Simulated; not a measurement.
# Pd2Sn2Ca2, LDA with spin-orbit coupling: a self-consistent calculation at fixed positions

Program: an electronic-structure code (development build), plane waves with its own PAW datasets. The cell is a known structure type with other elements put in, at an estimated volume. It was generated, and needn't be a real material.

## Input

Lengths are in Å, energies in eV and positions fractional. Keys for the starting density, mixing and convergence are left out.

```yaml
crystal:
  lattice:
    - [-2.24572691, 3.54048907, 3.87743999]
    - [4.49145382, 0.0, 0.0]
    - [2.24572691, 3.54048907, -3.87743999]
  atoms:
    - { symbol: Pd, position: [0.89909, 0.68259, 0.53391], spin: 1, spin_axis: [0.39324, 0.61997, -0.67897] }
    - { symbol: Pd, position: [0.46609, 0.68259, 0.10091], spin: 1, spin_axis: [0.39324, 0.61997, -0.67897] }
    - { symbol: Sn, position: [0.3206, 0.013, 0.2946] }
    - { symbol: Sn, position: [0.7054, 0.013, 0.6794] }
    - { symbol: Ca, position: [0.3058, 0.3058, 0.6942] }
    - { symbol: Ca, position: [0.8876, 0.3876, 0.1124] }
kpoints:
  mp_grid: { grid: [4, 5, 4], shift: [0.5, 0.5, 0.5] }
magnetization:
  noncollinear: true
  spin_orbit: true
scf:
  occupations: { method: fermi_dirac }
hamiltonian:
  pseudopotentials: { kind: paw_fr }
  xc: lda
basis:
  ecutwfc: 420
```

## Result

- Free energy: -29006.4242 eV per cell, -4834.4040 eV per atom (its zero depends on the PAW datasets)
- Energy extrapolated to zero smearing: -29006.3878 eV per cell
- Valence electrons: 84
- k-points at the start of the run: 80
- Spin: spinor wavefunctions, with every site's spin moment under 0.01 μB

Electrons near each atom are the smooth valence density's integral over a sphere (radii in Å: Pd 1.40, Sn 1.40, Ca 1.40). The spheres may overlap, only waves up to 11 Å⁻¹ are summed, and the values aren't ionic charges.

| Atom | Electrons |
|---|---|
| Pd 1 | 17.43 |
| Pd 2 | 17.43 |
| Sn 3 | 12.60 |
| Sn 4 | 12.60 |
| Ca 5 | 8.60 |
| Ca 6 | 8.54 |

Long-wave Fourier components of the smooth valence density, as its integral over the cell times exp(-iG·r), in electrons:

| h k l | d, Å | Re | Im |
|---|---|---|---|
| 0 0 1 | 5.229 | -7.45 | -4.24 |
| 1 0 0 | 5.229 | -7.45 | 4.24 |
| 0 1 0 | 3.887 | 0.88 | 12.8 |
| 1 -1 -1 | 3.887 | 0.88 | 12.8 |
| 1 0 -1 | 3.877 | -2.90 | -12.8 |
| 0 1 1 | 3.793 | -1.24 | 0.00 |
| 1 -1 0 | 3.793 | -1.24 | 0.00 |
| 1 0 1 | 3.541 | -25.2 | 0.00 |
| 0 1 -1 | 2.711 | -12.9 | -4.21 |
| 1 -1 -2 | 2.711 | -12.9 | -4.21 |
| 1 1 0 | 2.711 | -12.9 | -4.21 |
| 2 -1 -1 | 2.711 | -12.9 | -4.21 |
| 0 1 2 | 2.617 | -8.45 | 24.1 |
| 1 1 1 | 2.617 | -8.44 | -24.1 |

This state isn't known to be the ground state.
